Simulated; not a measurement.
# AuBrO6H3, PBE: a self-consistent calculation at fixed positions

Program: an electronic-structure code (development build), plane waves with its own PAW datasets. The cell is a known structure type with other elements put in, at an estimated volume, with no exact symmetry. It was generated, and needn't be a real material.

## Input

Lengths are in Å, energies in eV and positions fractional. Keys for the starting density, mixing and convergence are left out.

```yaml
crystal:
  lattice:
    - [4.558938, 0.0, 0.0]
    - [2.218696, 4.52073, 0.0]
    - [1.246438, 1.864135, 4.82469]
  atoms:
    - { symbol: Au, position: [0.0, 0.0, 0.0] }
    - { symbol: Br, position: [0.52212, 0.52248, 0.48254] }
    - { symbol: O, position: [0.7799, 0.4264, 0.7348] }
    - { symbol: O, position: [0.5422, 0.89, 0.3179] }
    - { symbol: O, position: [0.5049, 0.1288, 0.6672] }
    - { symbol: H, position: [0.692883, 0.131804, 0.69924] }
    - { symbol: O, position: [0.271, 0.5785, 0.2407] }
    - { symbol: O, position: [0.87, 0.3415, 0.2739] }
    - { symbol: H, position: [0.938767, 0.269294, 0.44834] }
    - { symbol: O, position: [0.1726, 0.6679, 0.7013] }
    - { symbol: H, position: [0.208726, 0.547688, 0.885459] }
kpoints:
  mp_grid: { grid: [5, 4, 4], shift: [0.5, 0.5, 0.0] }
magnetization:
  spin_polarized: false
scf:
  occupations: { method: methfessel_paxton, width: 0.1098 }
  lower_state_search: "off"
hamiltonian:
  pseudopotentials: { kind: paw }
  xc: pbe
basis:
  ecutwfc: 420
```

## Result

- Free energy: -19365.4659 eV per cell, -1760.4969 eV per atom (its zero depends on the PAW datasets)
- Energy extrapolated to zero smearing: -19365.4651 eV per cell
- Valence electrons: 65
- k-points at the start of the run: 40
- Spin: not polarised

Electrons near each atom are the smooth valence density's integral over a sphere (radii in Å: Au 1.40, Br 1.40, O 0.95, H 0.66). The spheres may overlap, only waves up to 11 Å⁻¹ are summed, and the values aren't ionic charges.

| Atom | Electrons |
|---|---|
| Au 1 | 17.97 |
| Br 2 | 8.97 |
| O 3 | 5.76 |
| O 4 | 5.64 |
| O 5 | 5.89 |
| H 6 | 1.30 |
| O 7 | 5.74 |
| O 8 | 5.90 |
| H 9 | 1.25 |
| O 10 | 5.93 |
| H 11 | 1.18 |

Long-wave Fourier components of the smooth valence density, as its integral over the cell times exp(-iG·r), in electrons:

| h k l | d, Å | Re | Im |
|---|---|---|---|
| 0 0 1 | 4.825 | 3.02 | 0.00 |
| 0 1 0 | 4.217 | 3.47 | -0.51 |
| 1 0 0 | 4.085 | 7.16 | 1.48 |
| 0 1 1 | 3.960 | 17.6 | 0.76 |
| 1 1 0 | 3.750 | 17.6 | -0.07 |
| 1 1 1 | 3.716 | 6.44 | 1.85 |
| 1 0 1 | 3.217 | 16.6 | -1.23 |
| 1 0 -1 | 3.027 | 17.3 | -2.07 |
| 0 1 -1 | 2.725 | 8.64 | 0.48 |
| 1 1 -1 | 2.534 | 15.2 | -0.57 |
| 0 1 2 | 2.522 | 13.5 | 0.70 |
| 1 1 2 | 2.503 | 15.3 | -1.48 |
| 1 2 1 | 2.495 | 3.74 | 1.28 |
| 1 -1 0 | 2.491 | -5.87 | 2.59 |

This state isn't known to be the ground state.
